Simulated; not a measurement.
# Nd4Au2P4O2C, r2SCAN: a self-consistent calculation at fixed positions

Program: an electronic-structure code (development build), plane waves with its own PAW datasets. The cell is a crystal's, with a point defect. It was generated, and needn't be a real material.

## Input

Lengths are in Å, energies in eV and positions fractional. Keys for the starting density, mixing and convergence are left out.

```yaml
crystal:
  lattice:
    - [-0.016078, 4.303712, 0.027745]
    - [7.899562, -2.180545, 0.23224]
    - [-1.300031, 2.106481, -7.560381]
  atoms:
    - { symbol: Nd, position: [0.125004, 0.943064, 0.685424] }
    - { symbol: Nd, position: [0.881326, 0.058213, 0.30471] }
    - { symbol: Nd, position: [0.162376, 0.61234, 0.276403] }
    - { symbol: Nd, position: [0.833154, 0.381986, 0.733632] }
    - { symbol: Au, position: [0.411322, 0.693391, 0.886009] }
    - { symbol: Au, position: [0.565828, 0.306362, 0.131123] }
    - { symbol: P, position: [0.14919, 0.269106, 0.976872] }
    - { symbol: P, position: [0.8661, 0.742536, 0.031286] }
    - { symbol: P, position: [0.550165, 0.645383, 0.528551] }
    - { symbol: P, position: [0.453444, 0.346774, 0.447938] }
    - { symbol: O, position: [0.28451, 0.952611, 0.386541] }
    - { symbol: O, position: [0.720565, 0.071734, 0.635802] }
    - { symbol: C, position: [0.458959, 0.965163, 0.999923] }
kpoints:
  mp_grid: { grid: [5, 3, 3], shift: [0.5, 0.5, 0.0] }
magnetization:
  spin_polarized: false
scf:
  occupations: { method: fermi_dirac }
  lower_state_search: standard
hamiltonian:
  pseudopotentials: { kind: paw }
  xc: r2scan
basis:
  ecutwfc: 500
```

## Result

- Free energy: -60132.7400 eV per cell, -4625.5954 eV per atom (its zero depends on the PAW datasets)
- Energy extrapolated to zero smearing: -60132.0543 eV per cell
- Valence electrons: 130
- k-points at the start of the run: 23
- Spin: not polarised

Electrons near each atom are the smooth valence density's integral over a sphere (radii in Å: Nd 1.40, Au 1.40, P 1.39, O 0.95, C 1.06). The spheres may overlap, only waves up to 11 Å⁻¹ are summed, and the values aren't ionic charges.

| Atom | Electrons |
|---|---|
| Nd 1 | 11.44 |
| Nd 2 | 11.42 |
| Nd 3 | 11.47 |
| Nd 4 | 11.45 |
| Au 5 | 18.09 |
| Au 6 | 18.09 |
| P 7 | 4.61 |
| P 8 | 4.60 |
| P 9 | 4.56 |
| P 10 | 4.65 |
| O 11 | 5.65 |
| O 12 | 5.64 |
| C 13 | 3.23 |

Long-wave Fourier components of the smooth valence density, as its integral over the cell times exp(-iG·r), in electrons:

| h k l | d, Å | Re | Im |
|---|---|---|---|
| 0 1 0 | 7.737 | 0.92 | -0.60 |
| 0 0 1 | 7.530 | 8.67 | -1.77 |
| 0 1 -1 | 6.029 | -2.22 | 0.61 |
| 0 1 1 | 4.929 | -24.5 | 2.43 |
| 1 0 0 | 4.057 | -10.4 | -2.81 |
| 1 -1 1 | 4.049 | -9.92 | -0.92 |
| 1 -1 0 | 3.966 | -12.6 | -0.99 |
| 1 0 1 | 3.922 | -17.6 | -0.08 |
| 0 2 0 | 3.869 | -3.35 | 0.27 |
| 0 0 2 | 3.765 | -14.8 | 0.57 |
| 0 2 -1 | 3.758 | -17.9 | 1.61 |
| 0 1 -2 | 3.686 | 24.2 | 6.28 |
| 1 -2 1 | 3.326 | 35.4 | 0.94 |
| 1 1 0 | 3.309 | 32.2 | 0.17 |

This state isn't known to be the ground state.
